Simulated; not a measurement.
# LiCs2F6Si, HSE06: a self-consistent calculation at fixed positions

Program: an electronic-structure code (development build), plane waves with its own PAW datasets. The cell is a known structure type with other elements put in, at an estimated volume. It was generated, and needn't be a real material.

## Input

Lengths are in Å, energies in eV and positions fractional. Keys for the starting density, mixing and convergence are left out.

```yaml
crystal:
  lattice:
    - [3.106371, 5.38039, 0.0]
    - [-3.106371, 5.38039, 0.0]
    - [0.0, 0.0, 5.056491]
  atoms:
    - { symbol: Li, position: [0.0, 0.0, 0.5] }
    - { symbol: Cs, position: [0.3333, 0.3333, 0.2699] }
    - { symbol: Cs, position: [0.6666, 0.6667, 0.7301] }
    - { symbol: F, position: [0.1388, 0.1392, 0.7618] }
    - { symbol: F, position: [0.722, 0.1388, 0.7618] }
    - { symbol: F, position: [0.1392, 0.722, 0.7618] }
    - { symbol: F, position: [0.278, 0.8608, 0.2382] }
    - { symbol: F, position: [0.8608, 0.8612, 0.2382] }
    - { symbol: F, position: [0.8612, 0.278, 0.2382] }
    - { symbol: Si, position: [0.0, 0.0, 0.0] }
kpoints:
  mp_grid: { grid: [2, 2, 3], shift: [0, 0, 0] }
magnetization:
  spin_polarized: false
scf:
  occupations: { method: fermi_dirac }
hamiltonian:
  pseudopotentials: { kind: paw }
  xc: hse06
basis:
  ecutwfc: 420
```

## Result

The hybrid ran on the mesh above. Its free energy and density were then corrected to a 4×4×4 mesh, by adding the change that a PBE run showed between the two meshes.

- Free energy: -17050.7509 eV per cell, -1705.0751 eV per atom (its zero depends on the PAW datasets)
- Valence electrons: 67
- k-points at the start of the run: 6
- Spin: not polarised

Electrons near each atom are the smooth valence density's integral over a sphere (radii in Å: Li 1.40, Cs 1.40, F 0.96, Si 1.40). The spheres may overlap, only waves up to 11 Å⁻¹ are summed, and the values aren't ionic charges.

| Atom | Electrons |
|---|---|
| Li 1 | 3.78 |
| Cs 2 | 6.70 |
| Cs 3 | 6.70 |
| F 4 | 6.75 |
| F 5 | 6.75 |
| F 6 | 6.75 |
| F 7 | 6.75 |
| F 8 | 6.75 |
| F 9 | 6.75 |
| Si 10 | 4.27 |

Long-wave Fourier components of the smooth valence density, as its integral over the cell times exp(-iG·r), in electrons:

| h k l | d, Å | Re | Im |
|---|---|---|---|
| 0 1 0 | 5.380 | 13.3 | 0.00 |
| 1 1 0 | 5.380 | 13.3 | 0.00 |
| 1 0 0 | 5.380 | 13.3 | 0.00 |
| 0 0 1 | 5.056 | 1.34 | 0.00 |
| 0 1 1 | 3.685 | 0.21 | 0.00 |
| 0 1 -1 | 3.685 | 1.53 | 0.00 |
| 1 0 1 | 3.685 | 0.22 | 0.00 |
| 1 0 -1 | 3.685 | 1.53 | 0.00 |
| 1 1 1 | 3.685 | 1.53 | 0.00 |
| 1 1 -1 | 3.685 | 0.22 | 0.00 |
| 1 2 0 | 3.106 | 1.01 | 0.05 |
| 1 -1 0 | 3.106 | 1.01 | 0.05 |
| 2 1 0 | 3.106 | 1.01 | -0.05 |
| 0 2 0 | 2.690 | -13.3 | 0.00 |

This state isn't known to be the ground state.
